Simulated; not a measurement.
# Y2N2, PBEsol: a self-consistent calculation at fixed positions

Program: an electronic-structure code (development build), plane waves with its own PAW datasets. The cell is strained, with displaced atoms. It was generated, and needn't be a real material.

## Input

Lengths are in Å, energies in eV and positions fractional. Keys for the starting density, mixing and convergence are left out.

```yaml
crystal:
  lattice:
    - [-2.480516, 0.00427, 2.489032]
    - [2.486078, 0.002494, 2.494594]
    - [-0.001776, 4.974532, 0.006765]
  atoms:
    - { symbol: "Y", position: [0.932355, 0.963611, 0.999999] }
    - { symbol: "Y", position: [0.501508, 0.515862, 0.48634] }
    - { symbol: "N", position: [0.038245, 0.06854, 0.510659] }
    - { symbol: "N", position: [0.528178, 0.532879, 0.99515] }
kpoints:
  mp_grid: { grid: [5, 5, 4], shift: [0.5, 0.5, 0.5] }
magnetization:
  spin_polarized: false
scf:
  occupations: { method: fermi_dirac }
  lower_state_search: "off"
hamiltonian:
  pseudopotentials: { kind: paw }
  xc: pbesol
basis:
  ecutwfc: 420
```

## Result

- Free energy: -8353.7435 eV per cell, -2088.4359 eV per atom (its zero depends on the PAW datasets)
- Energy extrapolated to zero smearing: -8353.7433 eV per cell
- Valence electrons: 32
- k-points at the start of the run: 50
- Spin: not polarised

Electrons near each atom are the smooth valence density's integral over a sphere (radii in Å: Y 1.40, N 1.02). The spheres may overlap, only waves up to 11 Å⁻¹ are summed, and the values aren't ionic charges.

| Atom | Electrons |
|---|---|
| Y 1 | 9.13 |
| Y 2 | 9.02 |
| N 3 | 4.76 |
| N 4 | 4.84 |

Long-wave Fourier components of the smooth valence density, as its integral over the cell times exp(-iG·r), in electrons:

| h k l | d, Å | Re | Im |
|---|---|---|---|
| 0 0 1 | 4.974 | 0.06 | -0.24 |
| 0 1 0 | 3.522 | -0.41 | 1.18 |
| 1 0 0 | 3.514 | -0.60 | 2.38 |
| 0 1 1 | 2.876 | 3.65 | 3.30 |
| 1 0 1 | 2.873 | 3.05 | 4.00 |
| 0 1 -1 | 2.873 | 3.41 | 2.21 |
| 1 0 -1 | 2.867 | 2.96 | 2.88 |
| 1 1 0 | 2.492 | 12.4 | -0.92 |
| 0 0 2 | 2.487 | 14.1 | 0.48 |
| 1 -1 0 | 2.483 | 14.0 | 1.82 |
| 1 1 1 | 2.230 | -0.23 | 2.93 |
| 1 1 -1 | 2.225 | -0.40 | 3.15 |
| 1 -1 1 | 2.223 | 0.06 | -0.11 |
| 1 -1 -1 | 2.221 | 0.07 | 0.05 |

This state isn't known to be the ground state.
